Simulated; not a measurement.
# Si2Se2Zr2, PBE: a self-consistent calculation at fixed positions

Program: an electronic-structure code (development build), plane waves with its own PAW datasets. The cell is strained, with displaced atoms. It was generated, and needn't be a real material.

## Input

Lengths are in Å, energies in eV and positions fractional. Keys for the starting density, mixing and convergence are left out.

```yaml
crystal:
  lattice:
    - [3.579853, 0.071058, -0.002646]
    - [0.071058, 3.575913, 0.089389]
    - [-0.006105, 0.206206, 8.309666]
  atoms:
    - { symbol: Si, position: [0.99755, 0.99756, 0.998207] }
    - { symbol: Si, position: [0.515574, 0.477422, 0.000452] }
    - { symbol: Se, position: [0.493546, 0.983515, 0.628059] }
    - { symbol: Se, position: [0.990645, 0.491409, 0.390107] }
    - { symbol: Zr, position: [0.492833, 0.014547, 0.263686] }
    - { symbol: Zr, position: [0.980303, 0.504379, 0.734582] }
kpoints:
  mp_grid: { grid: [5, 5, 2], shift: [0.5, 0.5, 0.0] }
magnetization:
  spin_polarized: false
scf:
  occupations: { method: fermi_dirac }
  lower_state_search: "off"
hamiltonian:
  pseudopotentials: { kind: paw }
  xc: pbe
basis:
  ecutwfc: 420
```

## Result

- Free energy: -20583.4750 eV per cell, -3430.5792 eV per atom (its zero depends on the PAW datasets)
- Energy extrapolated to zero smearing: -20583.4510 eV per cell
- Valence electrons: 64
- k-points at the start of the run: 26
- Spin: not polarised

Electrons near each atom are the smooth valence density's integral over a sphere (radii in Å: Si 1.40, Se 1.40, Zr 1.40). The spheres may overlap, only waves up to 11 Å⁻¹ are summed, and the values aren't ionic charges.

| Atom | Electrons |
|---|---|
| Si 1 | 3.57 |
| Si 2 | 3.59 |
| Se 3 | 15.33 |
| Se 4 | 15.28 |
| Zr 5 | 10.13 |
| Zr 6 | 10.22 |

Long-wave Fourier components of the smooth valence density, as the integral over the cell of the density times exp(-iG·r), in electrons:

| h k l | d, Å | Re | Im |
|---|---|---|---|
| 0 0 1 | 8.302 | -17.2 | 1.28 |
| 0 0 2 | 4.151 | -9.71 | -0.36 |
| 1 0 0 | 3.578 | -0.04 | 0.99 |
| 0 1 0 | 3.571 | -0.07 | -0.08 |
| 0 1 1 | 3.341 | -1.06 | 2.00 |
| 1 0 -1 | 3.289 | -0.61 | 2.54 |
| 1 0 1 | 3.282 | -1.28 | -2.72 |
| 0 1 -1 | 3.222 | 3.02 | -3.22 |
| 0 1 2 | 2.776 | -0.59 | -18.5 |
| 0 0 3 | 2.767 | 17.0 | -2.14 |
| 1 0 -2 | 2.714 | 3.20 | -18.5 |
| 1 0 2 | 2.706 | 1.50 | 18.1 |
| 0 1 -2 | 2.643 | -3.91 | 18.0 |
| 1 1 0 | 2.579 | -27.8 | -2.70 |

This state isn't known to be the ground state.
